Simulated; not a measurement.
# OsO2K2Br4, PBE: a self-consistent calculation at fixed positions

Program: an electronic-structure code (development build), plane waves with its own PAW datasets. The cell is a known structure type with other elements put in, at an estimated volume. It was generated, and needn't be a real material.

## Input

Lengths are in Å, energies in eV and positions fractional. Keys for the starting density, mixing and convergence are left out.

```yaml
crystal:
  lattice:
    - [-3.612201, 3.612201, 4.521711]
    - [3.612201, -3.612201, 4.521711]
    - [3.612201, 3.612201, -4.521711]
  atoms:
    - { symbol: Os, position: [0.0, 0.0, 0.0] }
    - { symbol: O, position: [0.212, 0.212, 0.0] }
    - { symbol: O, position: [0.788, 0.788, 0.0] }
    - { symbol: K, position: [0.75, 0.25, 0.5] }
    - { symbol: K, position: [0.25, 0.75, 0.5] }
    - { symbol: Br, position: [0.23, 0.23, 0.46] }
    - { symbol: Br, position: [0.23, 0.77, 0.0] }
    - { symbol: Br, position: [0.77, 0.77, 0.54] }
    - { symbol: Br, position: [0.77, 0.23, 0.0] }
kpoints:
  mp_grid: { grid: [3, 3, 4], shift: [0.0, 0.0, 0.5] }
magnetization:
  spin_polarized: false
scf:
  occupations: { method: methfessel_paxton, width: 0.062 }
  lower_state_search: "off"
hamiltonian:
  pseudopotentials: { kind: paw }
  xc: pbe
basis:
  ecutwfc: 420
```

## Result

- Free energy: -26730.7149 eV per cell, -2970.0794 eV per atom (its zero depends on the PAW datasets)
- Energy extrapolated to zero smearing: -26730.7149 eV per cell
- Valence electrons: 74
- k-points at the start of the run: 12
- Spin: not polarised

Electrons near each atom are the smooth valence density's integral over a sphere (radii in Å: Os 1.40, O 0.95, K 1.40, Br 1.40). The spheres may overlap, only waves up to 11 Å⁻¹ are summed, and the values aren't ionic charges.

| Atom | Electrons |
|---|---|
| Os 1 | 15.42 |
| O 2 | 5.48 |
| O 3 | 5.48 |
| K 4 | 7.81 |
| K 5 | 7.81 |
| Br 6 | 6.26 |
| Br 7 | 6.26 |
| Br 8 | 6.26 |
| Br 9 | 6.26 |

Long-wave Fourier components of the smooth valence density, as the integral over the cell of the density times exp(-iG·r), in electrons:

| h k l | d, Å | Re | Im |
|---|---|---|---|
| 0 1 -1 | 5.644 | 18.5 | 0.00 |
| 1 0 0 | 5.644 | 18.5 | 0.00 |
| 1 0 -1 | 5.644 | 18.5 | 0.00 |
| 0 1 0 | 5.644 | 18.5 | 0.00 |
| 0 0 1 | 5.108 | 9.91 | 0.00 |
| 1 -1 0 | 5.108 | 9.91 | 0.00 |
| 1 1 -1 | 4.522 | 8.46 | 0.00 |
| 1 -1 1 | 3.612 | 17.0 | 0.00 |
| 1 -1 -1 | 3.612 | 17.0 | 0.00 |
| 0 2 -1 | 3.386 | 12.7 | 0.00 |
| 1 1 0 | 3.386 | 12.7 | 0.00 |
| 1 1 -2 | 3.386 | 12.7 | 0.00 |
| 2 0 -1 | 3.386 | 12.7 | 0.00 |
| 0 1 1 | 3.042 | 9.60 | 0.00 |

This state isn't known to be the ground state.
